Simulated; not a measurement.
# Mn3Rh3As3, PBE with spin-orbit coupling: a self-consistent calculation at fixed positions

Program: an electronic-structure code (development build), plane waves with its own PAW datasets. The cell is strained, with displaced atoms. It was generated, and needn't be a real material.

## Input

Lengths are in Å, energies in eV and positions fractional. Keys for the starting density, mixing and convergence are left out.

```yaml
crystal:
  lattice:
    - [6.546163, 0.083027, 0.043434]
    - [-3.201178, 5.76842, -0.053401]
    - [0.024886, -0.020962, 3.793083]
  atoms:
    - { symbol: Mn, position: [0.569981, 0.017062, 0.532815] }
    - { symbol: Mn, position: [0.38525, 0.38635, 0.537428] }
    - { symbol: Mn, position: [0.007756, 0.588065, 0.50588] }
    - { symbol: Rh, position: [0.228898, 0.958621, 0.996219] }
    - { symbol: Rh, position: [0.74313, 0.761016, 0.010033] }
    - { symbol: Rh, position: [0.004745, 0.250158, 0.948633] }
    - { symbol: As, position: [0.977733, 0.995956, 0.484243] }
    - { symbol: As, position: [0.317226, 0.634363, 0.999917] }
    - { symbol: As, position: [0.684628, 0.341866, 0.987775] }
kpoints:
  mp_grid: { grid: [3, 3, 5], shift: [0.0, 0.0, 0.0] }
magnetization:
  noncollinear: true
  spin_orbit: true
scf:
  occupations: { method: cold, width: 0.0979 }
hamiltonian:
  pseudopotentials: { kind: paw_fr }
  xc: pbe
basis:
  ecutwfc: 420
```

## Result

- Free energy: -45477.5515 eV per cell, -5053.0613 eV per atom (its zero depends on the PAW datasets)
- Energy extrapolated to zero smearing: -45477.5498 eV per cell
- Valence electrons: 141
- k-points at the start of the run: 23
- Spin: spinor wavefunctions, with every site's spin moment under 0.01 μB

Electrons near each atom are the smooth valence density's integral over a sphere (radii in Å: Mn 1.40, Rh 1.40, As 1.40). The spheres may overlap, only waves up to 11 Å⁻¹ are summed, and the values aren't ionic charges.

| Atom | Electrons |
|---|---|
| Mn 1 | 14.15 |
| Mn 2 | 14.19 |
| Mn 3 | 14.22 |
| Rh 4 | 16.26 |
| Rh 5 | 16.33 |
| Rh 6 | 16.51 |
| As 7 | 14.50 |
| As 8 | 14.35 |
| As 9 | 14.17 |

Long-wave Fourier components of the smooth valence density, as the integral over the cell of the density times exp(-iG·r), in electrons:

| h k l | d, Å | Re | Im |
|---|---|---|---|
| 0 1 0 | 5.808 | 4.39 | -0.23 |
| 1 0 0 | 5.764 | 9.75 | -2.24 |
| 1 -1 0 | 5.641 | 2.70 | 2.27 |
| 0 0 1 | 3.793 | 13.9 | 8.91 |
| 1 1 0 | 3.370 | 6.66 | 4.10 |
| 1 -2 0 | 3.296 | 3.79 | -4.91 |
| 2 -1 0 | 3.272 | 8.44 | 3.87 |
| 0 1 -1 | 3.192 | -11.4 | 5.93 |
| 1 0 1 | 3.177 | 0.86 | 0.10 |
| 1 -1 1 | 3.173 | -4.34 | 0.08 |
| 0 1 1 | 3.159 | 1.86 | 3.26 |
| 1 0 -1 | 3.159 | -1.64 | 2.50 |
| 1 -1 -1 | 3.123 | 1.60 | 4.10 |
| 0 2 0 | 2.904 | 8.82 | 5.16 |

A later search on this cell and these settings reached a state 472 meV per atom lower, so the state above isn't the ground state.
